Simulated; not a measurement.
# Cl2Sr3O5Co2, r2SCAN: a self-consistent calculation at fixed positions

Program: an electronic-structure code (development build), plane waves with its own PAW datasets. The cell matches entry 1525986 of the Crystallography Open Database, at 0.961 times its volume per atom.

## Input

Lengths are in Å, energies in eV and positions fractional. Keys for the starting density, mixing and convergence are left out.

```yaml
crystal:
  lattice:
    - [-1.91994995, 1.91994995, 11.78193725]
    - [1.91994995, -1.91994995, 11.78193725]
    - [1.91994995, 1.91994995, -11.78193725]
  atoms:
    - { symbol: Cl, position: [0.29297, 0.29297, 0.0] }
    - { symbol: Cl, position: [0.70703, 0.70703, 0.0] }
    - { symbol: Sr, position: [0.15625, 0.15625, 0.0] }
    - { symbol: Sr, position: [0.84375, 0.84375, 0.0] }
    - { symbol: Sr, position: [0.0, 0.0, 0.0] }
    - { symbol: O, position: [0.5, 0.5, 0.0] }
    - { symbol: O, position: [0.08984, 0.58984, 0.5] }
    - { symbol: O, position: [0.58984, 0.08984, 0.5] }
    - { symbol: O, position: [0.91016, 0.41016, 0.5] }
    - { symbol: O, position: [0.41016, 0.91016, 0.5] }
    - { symbol: Co, position: [0.41992, 0.41992, 0.0] }
    - { symbol: Co, position: [0.58008, 0.58008, 0.0] }
kpoints:
  mp_grid: { grid: [5, 5, 7], shift: [0.0, 0.0, 0.0] }
magnetization:
  spin_polarized: false
scf:
  occupations: { method: fermi_dirac }
  lower_state_search: "off"
hamiltonian:
  pseudopotentials: { kind: paw }
  xc: r2scan
basis:
  ecutwfc: 500
```

## Result

- Free energy: -25951.5834 eV per cell, -2162.6320 eV per atom (its zero depends on the PAW datasets)
- Energy extrapolated to zero smearing: -25951.4657 eV per cell
- Valence electrons: 108
- k-points at the start of the run: 54
- Spin: not polarised

Electrons near each atom are the smooth valence density's integral over a sphere (radii in Å: Cl 1.28, Sr 1.40, O 0.95, Co 1.39). The spheres may overlap, only waves up to 11 Å⁻¹ are summed, and the values aren't ionic charges.

| Atom | Electrons |
|---|---|
| Cl 1 | 6.30 |
| Cl 2 | 6.30 |
| Sr 3 | 8.16 |
| Sr 4 | 8.16 |
| Sr 5 | 8.00 |
| O 6 | 5.70 |
| O 7 | 5.72 |
| O 8 | 5.72 |
| O 9 | 5.72 |
| O 10 | 5.72 |
| Co 11 | 17.35 |
| Co 12 | 17.35 |

Long-wave Fourier components of the smooth valence density, as its integral over the cell times exp(-iG·r), in electrons:

| h k l | d, Å | Re | Im |
|---|---|---|---|
| 1 1 -1 | 11.782 | 24.5 | 0.00 |
| 2 2 -2 | 5.891 | -19.6 | 0.00 |
| 3 3 -3 | 3.927 | -24.7 | 0.00 |
| 0 1 0 | 3.790 | -19.0 | 0.00 |
| 0 1 -1 | 3.790 | -19.0 | 0.00 |
| 1 0 0 | 3.790 | -19.0 | 0.00 |
| 1 0 -1 | 3.790 | -19.0 | 0.00 |
| 2 1 -2 | 3.450 | -5.69 | 0.00 |
| 1 2 -2 | 3.450 | -5.69 | 0.00 |
| 1 2 -1 | 3.450 | -5.69 | 0.00 |
| 2 1 -1 | 3.450 | -5.69 | 0.00 |
| 3 2 -3 | 2.977 | 15.0 | 0.00 |
| 2 3 -3 | 2.977 | 15.0 | 0.00 |
| 2 3 -2 | 2.977 | 15.0 | 0.00 |

This state isn't known to be the ground state.
